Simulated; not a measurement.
# Se8Nd4Ag4, a composed functional: a self-consistent calculation at fixed positions

Program: an electronic-structure code (development build), plane waves with its own PAW datasets. The cell is a known structure type with other elements put in, at an estimated volume. It was generated, and needn't be a real material.

## Input

Lengths are in Å, energies in eV and positions fractional. Keys for the starting density, mixing and convergence are left out.

```yaml
crystal:
  lattice:
    - [6.89051829, 0.0, 0.0]
    - [0.0, 7.63666393, 0.0]
    - [-0.93657532, 0.0, 7.24585462]
  atoms:
    - { symbol: Se, position: [0.4027, 0.6106, 0.71959] }
    - { symbol: Se, position: [0.5973, 0.1106, 0.78041] }
    - { symbol: Se, position: [0.5973, 0.3894, 0.28041] }
    - { symbol: Se, position: [0.4027, 0.8894, 0.21959] }
    - { symbol: Nd, position: [0.807, 0.04801, 0.19902] }
    - { symbol: Nd, position: [0.193, 0.54801, 0.30098] }
    - { symbol: Nd, position: [0.193, 0.95199, 0.80098] }
    - { symbol: Nd, position: [0.807, 0.45199, 0.69902] }
    - { symbol: Ag, position: [0.4252, 0.1614, 0.4489] }
    - { symbol: Ag, position: [0.5748, 0.6614, 0.0511] }
    - { symbol: Ag, position: [0.5748, 0.8386, 0.5511] }
    - { symbol: Ag, position: [0.4252, 0.3386, 0.9489] }
    - { symbol: Se, position: [0.08004, 0.22589, 0.49993] }
    - { symbol: Se, position: [0.91996, 0.72589, 7.0e-05] }
    - { symbol: Se, position: [0.91996, 0.77411, 0.50007] }
    - { symbol: Se, position: [0.08004, 0.27411, 0.99993] }
kpoints:
  mp_grid: { grid: [3, 3, 3], shift: [0.0, 0.5, 0.5] }
magnetization:
  spin_polarized: false
scf:
  occupations: { method: fermi_dirac }
  lower_state_search: "off"
hamiltonian:
  pseudopotentials: { kind: paw }
  xc: { exchange: { rpw86: 0.64, slater: 0.36 }, correlation: lda }
basis:
  ecutwfc: 420
```

## Result

- Free energy: -103693.3739 eV per cell, -6480.8359 eV per atom (its zero depends on the PAW datasets)
- Energy extrapolated to zero smearing: -103692.1398 eV per cell
- Valence electrons: 260
- k-points at the start of the run: 10
- Spin: not polarised

Electrons near each atom are the smooth valence density's integral over a sphere (radii in Å: Se 1.40, Nd 1.40, Ag 1.40). The spheres may overlap, only waves up to 11 Å⁻¹ are summed, and the values aren't ionic charges.

| Atom | Electrons |
|---|---|
| Se 1 | 15.19 |
| Se 2 | 15.19 |
| Se 3 | 15.19 |
| Se 4 | 15.19 |
| Nd 5 | 11.48 |
| Nd 6 | 11.48 |
| Nd 7 | 11.48 |
| Nd 8 | 11.48 |
| Ag 9 | 18.28 |
| Ag 10 | 18.28 |
| Ag 11 | 18.28 |
| Ag 12 | 18.28 |
| Se 13 | 15.19 |
| Se 14 | 15.19 |
| Se 15 | 15.19 |
| Se 16 | 15.19 |

Long-wave Fourier components of the smooth valence density, as its integral over the cell times exp(-iG·r), in electrons:

| h k l | d, Å | Re | Im |
|---|---|---|---|
| 1 0 0 | 6.834 | -42.1 | 0.00 |
| 0 1 1 | 5.256 | -20.6 | 0.00 |
| 0 1 -1 | 5.256 | -20.6 | 0.00 |
| 1 1 0 | 5.092 | -19.7 | 0.00 |
| 1 -1 0 | 5.092 | 19.7 | 0.00 |
| 1 1 -1 | 4.367 | 14.1 | 0.00 |
| 1 -1 -1 | 4.367 | 14.1 | 0.00 |
| 1 1 1 | 3.991 | 20.4 | 0.00 |
| 1 -1 1 | 3.991 | 20.4 | 0.00 |
| 0 2 0 | 3.818 | -37.0 | 0.00 |
| 0 0 2 | 3.623 | 23.3 | 0.00 |
| 2 0 0 | 3.417 | 51.2 | 0.00 |
| 1 0 -2 | 3.386 | 8.16 | 0.00 |
| 0 2 1 | 3.378 | 13.8 | 0.00 |

This state isn't known to be the ground state.
